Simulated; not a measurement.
# GeMn3, HSE06: a self-consistent calculation at fixed positions

Program: an electronic-structure code (development build), plane waves with its own PAW datasets. The cell matches entry 1533527 of the Crystallography Open Database, at 0.987 times its volume per atom.

## Input

Lengths are in Å, energies in eV and positions fractional. Keys for the starting density, mixing and convergence are left out.

```yaml
crystal:
  lattice:
    - [3.784862, 0.0, 0.0]
    - [0.0, 3.784862, 0.0]
    - [0.0, 0.0, 3.784862]
  atoms:
    - { symbol: Ge, position: [0.0, 0.0, 0.0] }
    - { symbol: Mn, position: [0.0, 0.5, 0.5] }
    - { symbol: Mn, position: [0.5, 0.0, 0.5] }
    - { symbol: Mn, position: [0.5, 0.5, 0.0] }
kpoints:
  mp_grid: { grid: [3, 3, 3], shift: [0, 0, 0] }
magnetization:
  spin_polarized: false
scf:
  occupations: { method: gaussian, width: 0.0195 }
hamiltonian:
  pseudopotentials: { kind: paw }
  xc: hse06
basis:
  ecutwfc: 420
```

## Result

The hybrid ran on the mesh above. Its free energy and density were then corrected to a 5×5×5 mesh, by adding the change that a PBE run showed between the two meshes.

- Free energy: -15982.2240 eV per cell, -3995.5560 eV per atom (its zero depends on the PAW datasets)
- Valence electrons: 59
- k-points at the start of the run: 4
- Spin: not polarised

Electrons near each atom are the smooth valence density's integral over a sphere (radii in Å: Ge 1.40, Mn 1.40). The spheres may overlap, only waves up to 11 Å⁻¹ are summed, and the values aren't ionic charges.

| Atom | Electrons |
|---|---|
| Ge 1 | 13.18 |
| Mn 2 | 14.60 |
| Mn 3 | 14.60 |
| Mn 4 | 14.60 |

Long-wave Fourier components of the smooth valence density, as the integral over the cell of the density times exp(-iG·r), in electrons:

| h k l | d, Å | Re | Im |
|---|---|---|---|
| 0 0 1 | 3.785 | -0.94 | 0.00 |
| 0 1 0 | 3.785 | -0.94 | 0.00 |
| 1 0 0 | 3.785 | -0.94 | 0.00 |
| 0 1 1 | 2.676 | -0.60 | 0.00 |
| 0 1 -1 | 2.676 | -0.60 | 0.00 |
| 1 0 1 | 2.676 | -0.60 | 0.00 |
| 1 0 -1 | 2.676 | -0.60 | 0.00 |
| 1 1 0 | 2.676 | -0.60 | 0.00 |
| 1 -1 0 | 2.676 | -0.60 | 0.00 |
| 1 1 1 | 2.185 | 32.1 | 0.00 |
| 1 1 -1 | 2.185 | 32.1 | 0.00 |
| 1 -1 1 | 2.185 | 32.1 | 0.00 |
| 1 -1 -1 | 2.185 | 32.1 | 0.00 |
| 0 0 2 | 1.892 | 27.9 | 0.00 |

This state isn't known to be the ground state. Spin polarisation was switched off, and a magnetic state may lie much lower.
